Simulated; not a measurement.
# FeCrO2, PBE: a self-consistent calculation at fixed positions

Program: an electronic-structure code (development build), plane waves with its own PAW datasets. The cell is a known structure type with other elements put in, at an estimated volume. It was generated, and needn't be a real material.

## Input

Lengths are in Å, energies in eV and positions fractional. Keys for the starting density, mixing and convergence are left out.

```yaml
crystal:
  lattice:
    - [3.0474025, 0.0, 0.0]
    - [-1.52370075, 2.63912919, 0.0]
    - [0.0, -1.75941676, 5.67031861]
  atoms:
    - { symbol: Fe, position: [0.5, 0.0, 0.5], spin: 4, spin_axis: [1.0, 0.0, 0.0] }
    - { symbol: Cr, position: [0.0, 0.0, 0.0], spin: 3, spin_axis: [1.0, 0.0, 0.0] }
    - { symbol: O, position: [0.111, 0.222, 0.333] }
    - { symbol: O, position: [0.889, 0.778, 0.667] }
kpoints:
  mp_grid: { grid: [7, 7, 3], shift: [0.0, 0.5, 0.0] }
magnetization:
  noncollinear: true
  spin_orbit: false
  spin_spiral: { q: [0.475, -0.352, 0.184] }
scf:
  occupations: { method: fermi_dirac }
hamiltonian:
  pseudopotentials: { kind: paw }
  xc: pbe
basis:
  ecutwfc: 420
```

## Result

- Free energy: -8991.9370 eV per cell, -2247.9842 eV per atom (its zero depends on the PAW datasets)
- Energy extrapolated to zero smearing: -8991.8725 eV per cell
- Valence electrons: 42
- k-points at the start of the run: 74
- Spin: spinor wavefunctions

Electrons near each atom are the smooth valence density's integral over a sphere (radii in Å: Fe 1.40, Cr 1.40, O 0.95). The spheres may overlap, only waves up to 11 Å⁻¹ are summed, and the values aren't ionic charges. The spin moments are the program's own, under a smooth weight round each atom that overlaps its neighbours', so an atom can show some of a neighbour's spin and they needn't add up to the total. Each is in the spiral's frame at its atom.

| Atom | Electrons | Spin moment (x, y, z), μB |
|---|---|---|
| Fe 1 | 16.13 | 3.17, 0.00, 0.00 |
| Cr 2 | 13.56 | 2.87, 0.00, 0.00 |
| O 3 | 5.76 | 0.32, -0.09, 0.00 |
| O 4 | 5.76 | 0.32, 0.09, 0.00 |

Long-wave Fourier components of the smooth valence density, as its integral over the cell times exp(-iG·r), in electrons:

| h k l | d, Å | Re | Im |
|---|---|---|---|
| 0 0 1 | 5.670 | -7.50 | 0.00 |
| 0 0 2 | 2.835 | 15.6 | 0.00 |
| 0 1 -1 | 2.608 | 4.26 | 0.00 |
| 1 0 0 | 2.608 | 4.26 | 0.00 |
| 1 -1 0 | 2.608 | 4.24 | 0.00 |
| 0 1 0 | 2.521 | 19.8 | 0.00 |
| 1 0 -1 | 2.521 | 19.8 | 0.00 |
| 1 -1 1 | 2.521 | 19.7 | 0.00 |
| 0 1 -2 | 2.242 | 10.2 | 0.00 |
| 1 0 1 | 2.242 | 10.2 | 0.00 |
| 1 -1 -1 | 2.242 | 10.2 | 0.00 |
| 0 1 1 | 2.085 | -7.80 | 0.00 |
| 1 0 -2 | 2.085 | -7.79 | 0.00 |
| 1 -1 2 | 2.085 | -7.78 | 0.00 |

A later search on this cell and these settings reached a state 6.5 meV per atom lower, so the state above isn't the ground state.
